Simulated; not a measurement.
# S6Ba2Ir2Er2, r2SCAN: a self-consistent calculation at fixed positions

Program: an electronic-structure code (development build), plane waves with its own PAW datasets. The cell is a known structure type with other elements put in, then strained and with its atoms displaced. It was generated, and needn't be a real material.

## Input

Lengths are in Å, energies in eV and positions fractional. Keys for the starting density, mixing and convergence are left out.

```yaml
crystal:
  lattice:
    - [0.065901, 4.058913, -0.112347]
    - [8.801572, -1.887115, 0.098085]
    - [1.944282, 0.263807, -7.923554]
  atoms:
    - { symbol: S, position: [0.505131, 0.997466, 0.504149] }
    - { symbol: S, position: [0.677334, 0.347826, 0.709758] }
    - { symbol: S, position: [0.33157, 0.651899, 0.305413] }
    - { symbol: S, position: [0.989752, 0.998647, 0.998875] }
    - { symbol: S, position: [0.327322, 0.653582, 0.865695] }
    - { symbol: S, position: [0.655018, 0.352219, 0.128409] }
    - { symbol: Ba, position: [0.116006, 0.263215, 0.432215] }
    - { symbol: Ba, position: [0.868119, 0.728869, 0.567245] }
    - { symbol: Ir, position: [0.523186, 0.033039, 0.788161] }
    - { symbol: Ir, position: [0.492146, 0.972495, 0.214018] }
    - { symbol: Er, position: [0.148556, 0.331844, 0.923757] }
    - { symbol: Er, position: [0.846086, 0.674391, 0.082043] }
kpoints:
  mp_grid: { grid: [5, 2, 3], shift: [0.0, 0.0, 0.5] }
magnetization:
  spin_polarized: false
scf:
  occupations: { method: fermi_dirac }
  lower_state_search: standard
hamiltonian:
  pseudopotentials: { kind: paw }
  xc: r2scan
basis:
  ecutwfc: 500
```

## Result

- Free energy: -65471.0784 eV per cell, -5455.9232 eV per atom (its zero depends on the PAW datasets)
- Energy extrapolated to zero smearing: -65470.6507 eV per cell
- Valence electrons: 134
- k-points at the start of the run: 16
- Spin: not polarised

Electrons near each atom are the smooth valence density's integral over a sphere (radii in Å: S 1.32, Ba 1.40, Ir 1.40, Er 1.40). The spheres may overlap, only waves up to 11 Å⁻¹ are summed, and the values aren't ionic charges.

| Atom | Electrons |
|---|---|
| S 1 | 5.51 |
| S 2 | 5.40 |
| S 3 | 5.39 |
| S 4 | 5.32 |
| S 5 | 5.43 |
| S 6 | 5.45 |
| Ba 7 | 7.39 |
| Ba 8 | 7.40 |
| Ir 9 | 15.66 |
| Ir 10 | 15.65 |
| Er 11 | 20.02 |
| Er 12 | 19.98 |

Long-wave Fourier components of the smooth valence density, as its integral over the cell times exp(-iG·r), in electrons:

| h k l | d, Å | Re | Im |
|---|---|---|---|
| 0 1 0 | 8.589 | 7.89 | 0.05 |
| 0 0 1 | 7.923 | 32.0 | -0.26 |
| 0 1 1 | 6.645 | 7.15 | -0.78 |
| 0 1 -1 | 5.247 | -27.2 | -0.35 |
| 0 2 0 | 4.295 | -3.39 | -0.35 |
| 0 2 1 | 4.208 | -7.56 | 1.99 |
| 0 1 2 | 3.965 | 5.26 | -0.28 |
| 0 0 2 | 3.962 | 3.69 | 0.08 |
| 1 0 0 | 3.960 | -5.25 | 2.14 |
| 1 -1 0 | 3.928 | -9.87 | 1.73 |
| 1 0 1 | 3.708 | 16.8 | 0.51 |
| 1 -1 1 | 3.522 | 0.22 | -1.13 |
| 1 -1 -1 | 3.516 | 15.3 | 1.55 |
| 0 2 -1 | 3.454 | 1.38 | 1.02 |

This state isn't known to be the ground state.
